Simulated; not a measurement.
# BC2N, PBE: a self-consistent calculation at fixed positions

Program: an electronic-structure code (development build), plane waves with its own PAW datasets. The cell matches entry 1525964 of the Crystallography Open Database, at 1.022 times its volume per atom.

## Input

Lengths are in Å, energies in eV and positions fractional. Keys for the starting density, mixing and convergence are left out.

```yaml
crystal:
  lattice:
    - [2.546546, 0.0, 0.0]
    - [0.0, 2.520758, 0.0]
    - [0.0, 0.0, 3.613416]
  atoms:
    - { symbol: B, position: [0.5, 0.0, 0.124] }
    - { symbol: C, position: [0.0, 0.0, 0.866] }
    - { symbol: C, position: [0.0, 0.5, 0.631] }
    - { symbol: "N", position: [0.5, 0.5, 0.38] }
kpoints:
  mp_grid: { grid: [7, 7, 5], shift: [0.5, 0.0, 0.5] }
magnetization:
  spin_polarized: false
scf:
  occupations: { method: fermi_dirac }
  lower_state_search: "off"
hamiltonian:
  pseudopotentials: { kind: paw }
  xc: pbe
basis:
  ecutwfc: 420
```

## Result

- Free energy: -1042.1546 eV per cell, -260.5387 eV per atom (its zero depends on the PAW datasets)
- Energy extrapolated to zero smearing: -1042.1546 eV per cell
- Valence electrons: 16
- k-points at the start of the run: 48
- Spin: not polarised

Electrons near each atom are the smooth valence density's integral over a sphere (radii in Å: B 1.15, C 1.06, N 1.02). The spheres may overlap, only waves up to 11 Å⁻¹ are summed, and the values aren't ionic charges.

| Atom | Electrons |
|---|---|
| B 1 | 4.32 |
| C 2 | 4.76 |
| C 3 | 4.58 |
| N 4 | 5.43 |

Long-wave Fourier components of the smooth valence density, as the integral over the cell of the density times exp(-iG·r), in electrons:

| h k l | d, Å | Re | Im |
|---|---|---|---|
| 0 0 1 | 3.613 | -1.31 | 0.26 |
| 1 0 0 | 2.546 | -0.12 | 0.00 |
| 0 1 0 | 2.521 | -1.49 | 0.00 |
| 1 0 1 | 2.082 | 1.26 | 4.09 |
| 1 0 -1 | 2.082 | 1.26 | -4.09 |
| 0 1 1 | 2.067 | 3.97 | 1.20 |
| 0 1 -1 | 2.067 | 3.97 | -1.20 |
| 0 0 2 | 1.807 | -0.10 | 1.43 |
| 1 1 0 | 1.792 | 1.42 | 0.00 |
| 1 -1 0 | 1.792 | 1.42 | 0.00 |
| 1 1 1 | 1.605 | -0.21 | -0.80 |
| 1 1 -1 | 1.605 | -0.21 | 0.80 |
| 1 -1 1 | 1.605 | -0.21 | -0.80 |
| 1 -1 -1 | 1.605 | -0.21 | 0.80 |

This state isn't known to be the ground state.
